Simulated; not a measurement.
# Mg3N3B, r2SCAN: a self-consistent calculation at fixed positions

Program: an electronic-structure code (development build), plane waves with its own PAW datasets. The cell is disordered. It was generated, and needn't be a real material.

## Input

Lengths are in Å, energies in eV and positions fractional. Keys for the starting density, mixing and convergence are left out.

```yaml
crystal:
  lattice:
    - [4.613095, -0.04984, 0.125573]
    - [0.702515, 4.428929, -0.130326]
    - [0.133981, -0.104559, 4.006856]
  atoms:
    - { symbol: Mg, position: [0.350903, 0.681589, 0.869777] }
    - { symbol: Mg, position: [0.944726, 0.34571, 0.573369] }
    - { symbol: Mg, position: [0.547789, 0.996786, 0.378186] }
    - { symbol: "N", position: [0.364137, 0.480366, 0.357069] }
    - { symbol: "N", position: [0.779412, 0.521407, 0.094809] }
    - { symbol: "N", position: [0.008902, 0.761722, 0.297158] }
    - { symbol: B, position: [0.172993, 0.183162, 0.046344] }
kpoints:
  mp_grid: { grid: [4, 4, 5], shift: [0.0, 0.0, 0.0] }
magnetization:
  spin_polarized: false
scf:
  occupations: { method: fermi_dirac }
  lower_state_search: "off"
hamiltonian:
  pseudopotentials: { kind: paw }
  xc: r2scan
basis:
  ecutwfc: 500
```

## Result

- Free energy: -7083.4014 eV per cell, -1011.9145 eV per atom (its zero depends on the PAW datasets)
- Energy extrapolated to zero smearing: -7083.3664 eV per cell
- Valence electrons: 48
- k-points at the start of the run: 42
- Spin: not polarised

Electrons near each atom are the smooth valence density's integral over a sphere (radii in Å: Mg 1.40, N 1.02, B 1.15). The spheres may overlap, only waves up to 11 Å⁻¹ are summed, and the values aren't ionic charges.

| Atom | Electrons |
|---|---|
| Mg 1 | 9.34 |
| Mg 2 | 9.33 |
| Mg 3 | 9.16 |
| N 4 | 4.71 |
| N 5 | 4.64 |
| N 6 | 4.62 |
| B 7 | 2.48 |

Long-wave Fourier components of the smooth valence density, as the integral over the cell of the density times exp(-iG·r), in electrons:

| h k l | d, Å | Re | Im |
|---|---|---|---|
| 1 0 0 | 4.555 | -1.85 | -2.63 |
| 0 1 0 | 4.431 | -6.99 | 3.14 |
| 0 0 1 | 3.996 | -5.87 | -5.94 |
| 1 1 0 | 3.442 | -1.33 | -4.81 |
| 1 0 1 | 3.112 | 1.45 | -1.67 |
| 0 1 -1 | 3.059 | -4.51 | 12.9 |
| 1 -1 0 | 2.964 | -12.0 | 8.04 |
| 1 0 -1 | 2.906 | -6.46 | -6.96 |
| 0 1 1 | 2.884 | -2.84 | 3.24 |
| 1 1 1 | 2.616 | 16.1 | 5.19 |
| 1 1 -1 | 2.600 | 0.10 | -9.32 |
| 1 -1 1 | 2.483 | -0.83 | -5.82 |
| 1 -1 -1 | 2.290 | 12.6 | -1.42 |
| 2 0 0 | 2.278 | 7.38 | 9.12 |

This state isn't known to be the ground state.
